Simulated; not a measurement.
# PK, r2SCANh: a self-consistent calculation at fixed positions

Program: an electronic-structure code (development build), plane waves with its own PAW datasets. The system is an isolated atom, molecule or cluster in a periodic box.

## Input

Lengths are in Å, energies in eV and positions fractional. Keys for the starting density, mixing and convergence are left out.

```yaml
crystal:
  lattice:
    - [9.249016, 0.0, 0.0]
    - [0.0, 12.26711, 0.0]
    - [0.0, 0.0, 10.052413]
  atoms:
    - { symbol: P, position: [0.530121541, 0.624498771, 0.555899402], spin: 2.0 }
    - { symbol: K, position: [0.469878459, 0.375501229, 0.444100598] }
kpoints:
  mp_grid: { grid: [1, 1, 1], shift: [0, 0, 0] }
magnetization:
  spin_polarized: true
scf:
  occupations: { method: fermi_dirac }
hamiltonian:
  pseudopotentials: { kind: paw }
  xc: r2scanh
basis:
  ecutwfc: 500
```

## Result

- Free energy: -2298.6910 eV per cell, -1149.3455 eV per atom (its zero depends on the PAW datasets)
- Energy extrapolated to zero smearing: -2298.6909 eV per cell
- Valence electrons: 14
- k-points at the start of the run: 1
- Spin: collinear
- Total spin moment of the cell: about 2.0 μB

Electrons near each atom are the smooth valence density's integral over a sphere (radii in Å: P 1.39, K 1.40). The spheres may overlap, only waves up to 11 Å⁻¹ are summed, and the values aren't ionic charges. The spin moments are the program's own, from other spheres that don't overlap.

| Atom | Electrons | Spin moment, μB |
|---|---|---|
| P 1 | 3.91 | 1.44 |
| K 2 | 7.79 | -0.01 |

Long-wave Fourier components of the smooth valence density, as its integral over the cell times exp(-iG·r), in electrons:

| h k l | d, Å | Re | Im |
|---|---|---|---|
| 0 1 0 | 12.267 | -9.48 | -1.98 |
| 0 0 1 | 10.052 | -12.2 | -0.97 |
| 1 0 0 | 9.249 | -12.6 | -0.53 |
| 0 1 1 | 7.775 | 5.33 | 2.73 |
| 0 1 -1 | 7.775 | 11.3 | 1.24 |
| 1 1 0 | 7.385 | 6.95 | 2.49 |
| 1 -1 0 | 7.385 | 10.2 | -1.68 |
| 1 0 1 | 6.806 | 10.3 | 1.55 |
| 1 0 -1 | 6.806 | 11.8 | -0.49 |
| 0 2 0 | 6.134 | 0.25 | 3.22 |
| 1 1 1 | 5.952 | -2.90 | -3.07 |
| 1 1 -1 | 5.952 | -9.31 | -1.82 |
| 1 -1 1 | 5.952 | -11.1 | 0.75 |
| 1 -1 -1 | 5.952 | -6.73 | 2.55 |

This state isn't known to be the ground state.
